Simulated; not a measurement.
# HfRh2, PBEsol with spin-orbit coupling: a self-consistent calculation at fixed positions

Program: an electronic-structure code (development build), plane waves with its own PAW datasets. The cell is a known structure type with other elements put in, at an estimated volume. It was generated, and needn't be a real material.

## Input

Lengths are in Å, energies in eV and positions fractional. Keys for the starting density, mixing and convergence are left out.

```yaml
crystal:
  lattice:
    - [0.0, 2.749911, 2.749911]
    - [2.749911, 0.0, 2.749911]
    - [2.749911, 2.749911, 0.0]
  atoms:
    - { symbol: Hf, position: [0.0, 0.0, 0.0] }
    - { symbol: Rh, position: [0.25, 0.25, 0.25] }
    - { symbol: Rh, position: [0.75, 0.75, 0.75] }
kpoints:
  mp_grid: { grid: [6, 6, 6], shift: [0.0, 0.0, 0.0] }
magnetization:
  noncollinear: true
  spin_orbit: true
scf:
  occupations: { method: fermi_dirac, width: 0.1323 }
hamiltonian:
  pseudopotentials: { kind: paw_fr }
  xc: pbesol
basis:
  ecutwfc: 420
```

## Result

- Free energy: -28295.7099 eV per cell, -9431.9033 eV per atom (its zero depends on the PAW datasets)
- Energy extrapolated to zero smearing: -28295.6855 eV per cell
- Valence electrons: 60
- k-points at the start of the run: 16
- Spin: spinor wavefunctions, with every site's spin moment under 0.01 μB

Electrons near each atom are the smooth valence density's integral over a sphere (radii in Å: Hf 1.40, Rh 1.40). The spheres may overlap, only waves up to 11 Å⁻¹ are summed, and the values aren't ionic charges.

| Atom | Electrons |
|---|---|
| Hf 1 | 25.51 |
| Rh 2 | 17.11 |
| Rh 3 | 17.11 |

Long-wave Fourier components of the smooth valence density, as its integral over the cell times exp(-iG·r), in electrons:

| h k l | d, Å | Re | Im |
|---|---|---|---|
| 0 1 0 | 3.175 | 18.1 | 0.00 |
| 1 0 0 | 3.175 | 18.1 | 0.00 |
| 1 1 1 | 3.175 | 18.1 | 0.00 |
| 0 0 1 | 3.175 | 18.1 | 0.00 |
| 0 1 1 | 2.750 | -3.39 | 0.00 |
| 1 0 1 | 2.750 | -3.39 | 0.00 |
| 1 1 0 | 2.750 | -3.39 | 0.00 |
| 1 1 2 | 1.944 | 24.5 | 0.00 |
| 1 2 1 | 1.944 | 24.5 | 0.00 |
| 1 -1 0 | 1.944 | 24.5 | 0.00 |
| 2 1 1 | 1.944 | 24.5 | 0.00 |
| 0 1 -1 | 1.944 | 24.5 | 0.00 |
| 1 0 -1 | 1.944 | 24.5 | 0.00 |
| 2 2 1 | 1.658 | 9.25 | 0.00 |

This state isn't known to be the ground state.
